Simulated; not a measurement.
# YbS2Mg2, PBE: a self-consistent calculation at fixed positions

Program: an electronic-structure code (development build), plane waves with its own PAW datasets. The cell is disordered. It was generated, and needn't be a real material.

## Input

Lengths are in Å, energies in eV and positions fractional. Keys for the starting density, mixing and convergence are left out.

```yaml
crystal:
  lattice:
    - [5.355802, -1.252199, 0.323906]
    - [0.013006, 5.727362, -0.890347]
    - [-0.150278, -0.082487, 4.505371]
  atoms:
    - { symbol: Yb, position: [0.679115, 0.205827, 0.096121] }
    - { symbol: S, position: [0.995215, 0.620127, 0.72655] }
    - { symbol: S, position: [0.199151, 0.263779, 0.814946] }
    - { symbol: Mg, position: [0.106278, 0.922745, 0.286542] }
    - { symbol: Mg, position: [0.509401, 0.663349, 0.614719] }
kpoints:
  mp_grid: { grid: [4, 3, 4], shift: [0.0, 0.0, 0.5] }
magnetization:
  spin_polarized: false
scf:
  occupations: { method: fermi_dirac }
  lower_state_search: "off"
hamiltonian:
  pseudopotentials: { kind: paw }
  xc: pbe
basis:
  ecutwfc: 420
```

## Result

- Free energy: -19449.0167 eV per cell, -3889.8033 eV per atom (its zero depends on the PAW datasets)
- Energy extrapolated to zero smearing: -19448.9592 eV per cell
- Valence electrons: 56
- k-points at the start of the run: 24
- Spin: not polarised

Electrons near each atom are the smooth valence density's integral over a sphere (radii in Å: Yb 1.40, S 1.32, Mg 1.40). The spheres may overlap, only waves up to 11 Å⁻¹ are summed, and the values aren't ionic charges.

| Atom | Electrons |
|---|---|
| Yb 1 | 21.91 |
| S 2 | 5.19 |
| S 3 | 5.18 |
| Mg 4 | 8.68 |
| Mg 5 | 8.71 |

Long-wave Fourier components of the smooth valence density, as its integral over the cell times exp(-iG·r), in electrons:

| h k l | d, Å | Re | Im |
|---|---|---|---|
| 0 1 0 | 5.558 | 5.07 | -10.0 |
| 1 0 0 | 5.360 | -4.60 | 9.50 |
| 0 0 1 | 4.441 | 9.21 | -5.61 |
| 1 -1 0 | 4.395 | -10.4 | -5.29 |
| 0 1 -1 | 3.797 | 15.9 | -7.21 |
| 1 1 0 | 3.479 | 18.3 | 5.16 |
| 1 0 -1 | 3.436 | -9.11 | 14.6 |
| 1 0 1 | 3.404 | 4.84 | 10.5 |
| 1 -1 1 | 3.342 | -27.4 | 5.50 |
| 0 1 1 | 3.214 | -4.00 | -34.2 |
| 1 -1 -1 | 2.944 | -5.09 | -13.9 |
| 1 1 -1 | 2.902 | -2.42 | 28.6 |
| 0 2 0 | 2.779 | -14.8 | -10.6 |
| 1 -2 0 | 2.737 | -0.34 | -24.3 |

This state isn't known to be the ground state.
